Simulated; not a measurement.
# P4K4Pd2, r2SCAN: a self-consistent calculation at fixed positions

Program: an electronic-structure code (development build), plane waves with its own PAW datasets. The cell matches entry 7221367 of the Crystallography Open Database, at 1.047 times its volume per atom.

## Input

Lengths are in Å, energies in eV and positions fractional. Keys for the starting density, mixing and convergence are left out.

```yaml
crystal:
  lattice:
    - [6.45342, 0.0, 0.0]
    - [3.22671, -7.056619, 0.0]
    - [0.0, 0.0, -5.991373]
  atoms:
    - { symbol: P, position: [0.2822, 0.7764, 0.75] }
    - { symbol: P, position: [0.7178, 0.2236, 0.25] }
    - { symbol: P, position: [0.0586, 0.2236, 0.25] }
    - { symbol: P, position: [0.9414, 0.7764, 0.75] }
    - { symbol: K, position: [0.4194, 0.1612, 0.75] }
    - { symbol: K, position: [0.5806, 0.8388, 0.25] }
    - { symbol: Pd, position: [0.0, 0.0, 0.0] }
    - { symbol: Pd, position: [0.0, 0.0, 0.5] }
    - { symbol: K, position: [0.7118, 0.5764, 0.75] }
    - { symbol: K, position: [0.2882, 0.4236, 0.25] }
kpoints:
  mp_grid: { grid: [3, 3, 3], shift: [0.0, 0.0, 0.0] }
magnetization:
  spin_polarized: false
scf:
  occupations: { method: fermi_dirac }
  lower_state_search: "off"
hamiltonian:
  pseudopotentials: { kind: paw }
  xc: r2scan
basis:
  ecutwfc: 500
```

## Result

- Free energy: -23180.7935 eV per cell, -2318.0794 eV per atom (its zero depends on the PAW datasets)
- Energy extrapolated to zero smearing: -23180.7872 eV per cell
- Valence electrons: 92
- k-points at the start of the run: 8
- Spin: not polarised

Electrons near each atom are the smooth valence density's integral over a sphere (radii in Å: P 1.39, K 1.40, Pd 1.40). The spheres may overlap, only waves up to 11 Å⁻¹ are summed, and the values aren't ionic charges.

| Atom | Electrons |
|---|---|
| P 1 | 4.72 |
| P 2 | 4.72 |
| P 3 | 4.72 |
| P 4 | 4.72 |
| K 5 | 7.82 |
| K 6 | 7.82 |
| Pd 7 | 17.44 |
| Pd 8 | 17.44 |
| K 9 | 8.04 |
| K 10 | 8.04 |

Long-wave Fourier components of the smooth valence density, as its integral over the cell times exp(-iG·r), in electrons:

| h k l | d, Å | Re | Im |
|---|---|---|---|
| 0 1 0 | 7.057 | 30.4 | 0.00 |
| 1 0 0 | 5.869 | 21.3 | 0.00 |
| 1 1 0 | 5.869 | 21.3 | 0.00 |
| 0 1 1 | 4.567 | -7.92 | 0.00 |
| 0 1 -1 | 4.567 | 7.92 | 0.00 |
| 1 0 1 | 4.193 | -2.61 | 0.00 |
| 1 0 -1 | 4.193 | 2.61 | 0.00 |
| 1 1 1 | 4.193 | 2.61 | 0.00 |
| 1 1 -1 | 4.193 | -2.61 | 0.00 |
| 1 2 0 | 3.801 | 31.8 | 0.00 |
| 1 -1 0 | 3.801 | 31.8 | 0.00 |
| 0 2 0 | 3.528 | 18.5 | 0.00 |
| 2 1 0 | 3.227 | 40.8 | 0.00 |
| 1 2 1 | 3.210 | -21.8 | 0.00 |

This state isn't known to be the ground state.
